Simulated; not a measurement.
# In2HoTmO4, r2SCAN +U: a self-consistent calculation at fixed positions

Program: an electronic-structure code (development build), plane waves with its own PAW datasets. The cell is a crystal's, with a point defect. It was generated, and needn't be a real material.

## Input

Lengths are in Å, energies in eV and positions fractional. Keys for the starting density, mixing and convergence are left out.

```yaml
crystal:
  lattice:
    - [0.003761, 4.689098, -0.005606]
    - [4.784145, 0.003761, 0.038381]
    - [2.352977, 2.352414, -5.033144]
  atoms:
    - { symbol: In, position: [0.026867, 0.951803, 0.010463], spin: 0.0 }
    - { symbol: In, position: [0.776633, 0.286182, 0.490869], spin: 0.0 }
    - { symbol: Ho, position: [0.545282, 0.502017, 0.968841], spin: 4.0 }
    - { symbol: Tm, position: [0.230073, 0.773208, 0.509875], spin: 2.0 }
    - { symbol: O, position: [0.252299, 0.261826, 0.503331], spin: 0.0 }
    - { symbol: O, position: [0.029886, 0.513518, 0.992155], spin: 0.0 }
    - { symbol: O, position: [0.484785, 0.042284, 0.982395], spin: 0.0 }
    - { symbol: O, position: [0.73373, 0.737245, 0.501638], spin: 0.0 }
kpoints:
  mp_grid: { grid: [4, 4, 4], shift: [0.0, 0.0, 0.0] }
magnetization:
  spin_polarized: true
scf:
  occupations: { method: cold, width: 0.1322 }
hamiltonian:
  pseudopotentials: { kind: paw }
  xc: r2scan
  hubbard:
    projectors: all-electron-ortho-atomic
    sites:
      - { species: Ho, l: f, u_eff: 3.44 }
      - { species: Tm, l: f, u_eff: 7.49 }
basis:
  ecutwfc: 500
```

## Result

- Free energy: -37756.7928 eV per cell, -4719.5991 eV per atom (its zero depends on the PAW datasets)
- Energy extrapolated to zero smearing: -37756.7913 eV per cell
- Valence electrons: 94
- k-points at the start of the run: 36
- Spin: collinear
- Total spin moment of the cell: about 4.8 μB

Electrons near each atom are the smooth valence density's integral over a sphere (radii in Å: In 1.40, Ho 1.40, Tm 1.40, O 0.95). The spheres may overlap, only waves up to 11 Å⁻¹ are summed, and the values aren't ionic charges. The spin moments are the program's own, from other spheres that don't overlap.

| Atom | Electrons | Spin moment, μB |
|---|---|---|
| In 1 | 11.65 | 0.00 |
| In 2 | 11.54 | 0.00 |
| Ho 3 | 18.93 | 3.71 |
| Tm 4 | 21.15 | 1.01 |
| O 5 | 5.65 | 0.00 |
| O 6 | 5.72 | 0.00 |
| O 7 | 5.72 | -0.01 |
| O 8 | 5.71 | -0.01 |

Long-wave Fourier components of the smooth valence density, as its integral over the cell times exp(-iG·r), in electrons:

| h k l | d, Å | Re | Im |
|---|---|---|---|
| 0 0 1 | 5.049 | -2.69 | 4.38 |
| 0 1 0 | 4.350 | -7.52 | 11.2 |
| 0 1 1 | 4.296 | -8.12 | -10.2 |
| 1 0 1 | 4.257 | -8.30 | 6.56 |
| 1 0 0 | 4.249 | -2.88 | -7.55 |
| 1 1 1 | 3.351 | -2.02 | 4.89 |
| 1 -1 0 | 3.346 | -2.85 | -13.3 |
| 1 -1 1 | 2.806 | 24.2 | -2.52 |
| 1 1 0 | 2.805 | 24.3 | -4.30 |
| 1 1 2 | 2.780 | 24.6 | -2.46 |
| 0 1 -1 | 2.774 | -4.80 | -4.23 |
| 1 -1 -1 | 2.772 | 22.4 | -4.40 |
| 1 0 2 | 2.738 | -5.88 | -13.3 |
| 0 1 2 | 2.732 | -2.32 | 3.93 |

This state isn't known to be the ground state. An open f shell has many self-consistent states, and a run often ends in a higher one.
